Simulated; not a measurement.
# HfSrO3, a composed functional: a self-consistent calculation at fixed positions

Program: an electronic-structure code (development build), plane waves with its own PAW datasets. The cell is a crystal's, with a point defect. It was generated, and needn't be a real material.

## Input

Lengths are in Å, energies in eV and positions fractional. Keys for the starting density, mixing and convergence are left out.

```yaml
crystal:
  lattice:
    - [4.048318, -0.006983, 0.002866]
    - [-0.006983, 4.09511, -0.036205]
    - [0.002866, -0.036205, 4.054118]
  atoms:
    - { symbol: Hf, position: [0.970436, 0.01263, 0.978554] }
    - { symbol: Sr, position: [0.494545, 0.507728, 0.507947] }
    - { symbol: O, position: [0.499225, 0.505679, 0.014968] }
    - { symbol: O, position: [0.005948, 0.497894, 0.495229] }
    - { symbol: O, position: [0.502452, 0.985945, 0.509721] }
kpoints:
  mp_grid: { grid: [5, 5, 5], shift: [0.0, 0.5, 0.0] }
magnetization:
  spin_polarized: false
scf:
  occupations: { method: fermi_dirac, width: 0.0804 }
  lower_state_search: "off"
hamiltonian:
  pseudopotentials: { kind: paw }
  xc: { exchange: r2scan, correlation: pbe }
basis:
  ecutwfc: 500
```

## Result

- Free energy: -20985.3337 eV per cell, -4197.0667 eV per atom (its zero depends on the PAW datasets)
- Energy extrapolated to zero smearing: -20985.2916 eV per cell
- Valence electrons: 54
- k-points at the start of the run: 63
- Spin: not polarised

Electrons near each atom are the smooth valence density's integral over a sphere (radii in Å: Hf 1.40, Sr 1.40, O 0.95). The spheres may overlap, only waves up to 11 Å⁻¹ are summed, and the values aren't ionic charges.

| Atom | Electrons |
|---|---|
| Hf 1 | 23.21 |
| Sr 2 | 9.58 |
| O 3 | 5.70 |
| O 4 | 5.71 |
| O 5 | 5.72 |

Long-wave Fourier components of the smooth valence density, as the integral over the cell of the density times exp(-iG·r), in electrons:

| h k l | d, Å | Re | Im |
|---|---|---|---|
| 0 1 0 | 4.095 | 8.26 | -0.73 |
| 0 0 1 | 4.054 | 8.08 | 2.73 |
| 1 0 0 | 4.048 | 7.91 | 3.39 |
| 0 1 -1 | 2.907 | 16.7 | -4.58 |
| 1 -1 0 | 2.884 | 16.3 | 5.64 |
| 1 1 0 | 2.874 | 16.8 | 1.39 |
| 1 0 1 | 2.866 | 16.0 | 5.29 |
| 1 0 -1 | 2.862 | 16.8 | 1.31 |
| 0 1 1 | 2.856 | 16.8 | 1.15 |
| 1 -1 1 | 2.365 | 21.0 | 4.65 |
| 1 1 -1 | 2.357 | 22.1 | -0.01 |
| 1 -1 -1 | 2.335 | 21.8 | 1.47 |
| 1 1 1 | 2.332 | 21.5 | 3.22 |
| 0 2 0 | 2.047 | 24.2 | -1.80 |

This state isn't known to be the ground state.
